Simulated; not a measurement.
# O3SeSr2, revPBE with spin-orbit coupling: a self-consistent calculation at fixed positions

Program: an electronic-structure code (development build), plane waves with its own PAW datasets. The cell is a known structure type with other elements put in, then strained and with its atoms displaced. It was generated, and needn't be a real material.

## Input

Lengths are in Å, energies in eV and positions fractional. Keys for the starting density, mixing and convergence are left out.

```yaml
crystal:
  lattice:
    - [0.100587, 3.701224, -0.100614]
    - [3.987134, 0.113264, -0.054641]
    - [2.131937, 2.089865, -6.715345]
  atoms:
    - { symbol: O, position: [0.020263, 0.457589, 0.004874] }
    - { symbol: Se, position: [0.001956, 0.980022, 0.002758] }
    - { symbol: O, position: [0.127547, 0.135019, 0.66634] }
    - { symbol: O, position: [0.83775, 0.811131, 0.317211] }
    - { symbol: Sr, position: [0.397906, 0.331856, 0.282445] }
    - { symbol: Sr, position: [0.640242, 0.663443, 0.690358] }
kpoints:
  mp_grid: { grid: [5, 5, 3], shift: [0.0, 0.5, 0.0] }
magnetization:
  noncollinear: true
  spin_orbit: true
scf:
  occupations: { method: fermi_dirac, width: 0.0281 }
hamiltonian:
  pseudopotentials: { kind: paw_fr }
  xc: revpbe
basis:
  ecutwfc: 420
```

## Result

- Free energy: -14282.8100 eV per cell, -2380.4683 eV per atom (its zero depends on the PAW datasets)
- Energy extrapolated to zero smearing: -14282.8100 eV per cell
- Valence electrons: 54
- k-points at the start of the run: 38
- Spin: spinor wavefunctions, with every site's spin moment under 0.01 μB

Electrons near each atom are the smooth valence density's integral over a sphere (radii in Å: O 0.95, Se 1.40, Sr 1.40). The spheres may overlap, only waves up to 11 Å⁻¹ are summed, and the values aren't ionic charges.

| Atom | Electrons |
|---|---|
| O 1 | 5.73 |
| Se 2 | 15.27 |
| O 3 | 5.58 |
| O 4 | 5.62 |
| Sr 5 | 8.10 |
| Sr 6 | 8.06 |

Long-wave Fourier components of the smooth valence density, as its integral over the cell times exp(-iG·r), in electrons:

| h k l | d, Å | Re | Im |
|---|---|---|---|
| 0 0 1 | 6.629 | 10.3 | -1.07 |
| 0 1 1 | 3.840 | 4.45 | 0.58 |
| 0 1 0 | 3.788 | 6.69 | 1.03 |
| 1 0 1 | 3.608 | 15.8 | -0.23 |
| 1 0 0 | 3.509 | 14.6 | 0.83 |
| 0 0 2 | 3.314 | 2.07 | -2.77 |
| 0 1 2 | 2.995 | 5.81 | -0.80 |
| 0 1 -1 | 2.922 | 6.28 | -1.44 |
| 1 0 2 | 2.912 | 14.9 | -2.74 |
| 1 1 1 | 2.784 | 22.5 | 3.16 |
| 1 0 -1 | 2.762 | 12.9 | -2.34 |
| 1 -1 0 | 2.637 | 21.5 | -1.26 |
| 1 1 2 | 2.622 | -1.31 | -1.41 |
| 1 1 0 | 2.516 | 1.07 | -0.05 |

This state isn't known to be the ground state.
